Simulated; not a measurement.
# Pd4F8, a composed functional: a self-consistent calculation at fixed positions

Program: an electronic-structure code (development build), plane waves with its own PAW datasets. The cell is strained, with displaced atoms. It was generated, and needn't be a real material.

## Input

Lengths are in Å, energies in eV and positions fractional. Keys for the starting density, mixing and convergence are left out.

```yaml
crystal:
  lattice:
    - [5.564373, 0.112198, -0.03028]
    - [0.112198, 5.371414, -0.007116]
    - [-0.03028, -0.007116, 5.384283]
  atoms:
    - { symbol: Pd, position: [0.988616, 0.985899, 0.013909] }
    - { symbol: Pd, position: [0.502372, 0.014164, 0.495569] }
    - { symbol: Pd, position: [0.494556, 0.488297, 0.013036] }
    - { symbol: Pd, position: [0.991059, 0.50077, 0.514663] }
    - { symbol: F, position: [0.346635, 0.341357, 0.341911] }
    - { symbol: F, position: [0.146097, 0.656875, 0.846769] }
    - { symbol: F, position: [0.853063, 0.152028, 0.66774] }
    - { symbol: F, position: [0.664626, 0.826782, 0.146518] }
    - { symbol: F, position: [0.661074, 0.648461, 0.653344] }
    - { symbol: F, position: [0.867526, 0.325866, 0.149927] }
    - { symbol: F, position: [0.148364, 0.807534, 0.351932] }
    - { symbol: F, position: [0.332984, 0.156279, 0.839579] }
kpoints:
  mp_grid: { grid: [3, 4, 4], shift: [0.0, 0.0, 0.5] }
magnetization:
  spin_polarized: false
scf:
  occupations: { method: fermi_dirac }
  lower_state_search: "off"
hamiltonian:
  pseudopotentials: { kind: paw }
  xc:
    exchange: { pbe: { weight: 1.0, kappa: 0.69, mu: 0.2431 } }
    correlation: pbe
basis:
  ecutwfc: 420
```

## Result

- Free energy: -34418.4489 eV per cell, -2868.2041 eV per atom (its zero depends on the PAW datasets)
- Energy extrapolated to zero smearing: -34418.3057 eV per cell
- Valence electrons: 128
- k-points at the start of the run: 24
- Spin: not polarised

Electrons near each atom are the smooth valence density's integral over a sphere (radii in Å: Pd 1.40, F 0.96). The spheres may overlap, only waves up to 11 Å⁻¹ are summed, and the values aren't ionic charges.

| Atom | Electrons |
|---|---|
| Pd 1 | 16.97 |
| Pd 2 | 16.84 |
| Pd 3 | 16.84 |
| Pd 4 | 16.94 |
| F 5 | 6.64 |
| F 6 | 6.63 |
| F 7 | 6.62 |
| F 8 | 6.63 |
| F 9 | 6.62 |
| F 10 | 6.64 |
| F 11 | 6.63 |
| F 12 | 6.61 |

Long-wave Fourier components of the smooth valence density, as the integral over the cell of the density times exp(-iG·r), in electrons:

| h k l | d, Å | Re | Im |
|---|---|---|---|
| 1 0 0 | 5.561 | 2.32 | 1.41 |
| 0 0 1 | 5.384 | 0.54 | -0.85 |
| 0 1 0 | 5.368 | -1.36 | -0.52 |
| 1 1 0 | 3.944 | -0.81 | 5.06 |
| 1 0 -1 | 3.889 | 1.13 | -1.64 |
| 1 0 1 | 3.847 | 0.45 | 1.78 |
| 0 1 -1 | 3.806 | 0.08 | 1.10 |
| 0 1 1 | 3.797 | 1.33 | 0.20 |
| 1 -1 0 | 3.785 | 0.98 | -1.68 |
| 1 1 -1 | 3.196 | 38.0 | 3.96 |
| 1 1 1 | 3.167 | 41.4 | -1.06 |
| 1 -1 -1 | 3.105 | 39.0 | 4.64 |
| 1 -1 1 | 3.088 | 41.3 | -0.05 |
| 2 0 0 | 2.780 | 29.2 | 3.47 |

This state isn't known to be the ground state.
